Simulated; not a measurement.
# YBa2Cu4O8, BLYP: a self-consistent calculation at fixed positions

Program: an electronic-structure code (development build), plane waves with its own PAW datasets. The cell matches entry 1000031 of the Crystallography Open Database, at 1.048 times its volume per atom.

## Input

Lengths are in Å, energies in eV and positions fractional. Keys for the starting density, mixing and convergence are left out.

```yaml
crystal:
  lattice:
    - [-3.90038443, 0.0, 0.0]
    - [0.0, -1.965732, 13.82883422]
    - [0.0, 1.965732, 13.82883422]
  atoms:
    - { symbol: "Y", position: [0.5, 0.5, 0.5] }
    - { symbol: Ba, position: [0.5, 0.63502, 0.63502] }
    - { symbol: Ba, position: [0.5, 0.36498, 0.36498] }
    - { symbol: Cu, position: [0.0, 0.21296, 0.21296] }
    - { symbol: Cu, position: [0.0, 0.78704, 0.78704] }
    - { symbol: Cu, position: [0.0, 0.06138, 0.06138] }
    - { symbol: Cu, position: [0.0, 0.93862, 0.93862] }
    - { symbol: O, position: [0.0, 0.14562, 0.14562] }
    - { symbol: O, position: [0.0, 0.85438, 0.85438] }
    - { symbol: O, position: [0.5, 0.05253, 0.05253] }
    - { symbol: O, position: [0.5, 0.94747, 0.94747] }
    - { symbol: O, position: [0.0, 0.55214, 0.55214] }
    - { symbol: O, position: [0.0, 0.44786, 0.44786] }
    - { symbol: O, position: [0.0, 0.71822, 0.71822] }
    - { symbol: O, position: [0.0, 0.28178, 0.28178] }
kpoints:
  mp_grid: { grid: [5, 5, 5], shift: [0.0, 0.5, 0.5] }
magnetization:
  spin_polarized: false
scf:
  occupations: { method: fermi_dirac }
  lower_state_search: "off"
hamiltonian:
  pseudopotentials: { kind: paw }
  xc: blyp
basis:
  ecutwfc: 420
```

## Result

- Free energy: -46896.2742 eV per cell, -3126.4183 eV per atom (its zero depends on the PAW datasets)
- Energy extrapolated to zero smearing: -46896.2107 eV per cell
- Valence electrons: 155
- k-points at the start of the run: 27
- Spin: not polarised

Electrons near each atom are the smooth valence density's integral over a sphere (radii in Å: Y 1.40, Ba 1.40, Cu 1.40, O 0.95). The spheres may overlap, only waves up to 11 Å⁻¹ are summed, and the values aren't ionic charges.

| Atom | Electrons |
|---|---|
| Y 1 | 8.87 |
| Ba 2 | 7.38 |
| Ba 3 | 7.38 |
| Cu 4 | 19.19 |
| Cu 5 | 19.19 |
| Cu 6 | 18.99 |
| Cu 7 | 18.99 |
| O 8 | 5.63 |
| O 9 | 5.63 |
| O 10 | 5.69 |
| O 11 | 5.69 |
| O 12 | 5.68 |
| O 13 | 5.68 |
| O 14 | 5.63 |
| O 15 | 5.63 |

Long-wave Fourier components of the smooth valence density, as its integral over the cell times exp(-iG·r), in electrons:

| h k l | d, Å | Re | Im |
|---|---|---|---|
| 0 1 1 | 13.829 | 6.34 | 0.00 |
| 0 2 2 | 6.914 | 20.0 | 0.00 |
| 0 3 3 | 4.610 | -21.0 | 0.00 |
| 1 0 0 | 3.900 | 67.3 | 0.00 |
| 0 0 1 | 3.892 | 27.6 | 0.00 |
| 0 1 0 | 3.892 | 27.6 | 0.00 |
| 1 1 1 | 3.754 | -22.7 | 0.00 |
| 1 -1 -1 | 3.754 | -22.7 | 0.00 |
| 0 1 2 | 3.616 | -9.85 | 0.00 |
| 0 2 1 | 3.616 | -9.85 | 0.00 |
| 0 4 4 | 3.457 | -37.8 | 0.00 |
| 1 2 2 | 3.397 | 19.4 | 0.00 |
| 1 -2 -2 | 3.397 | 19.4 | 0.00 |
| 0 2 3 | 3.204 | 5.40 | 0.00 |

This state isn't known to be the ground state.
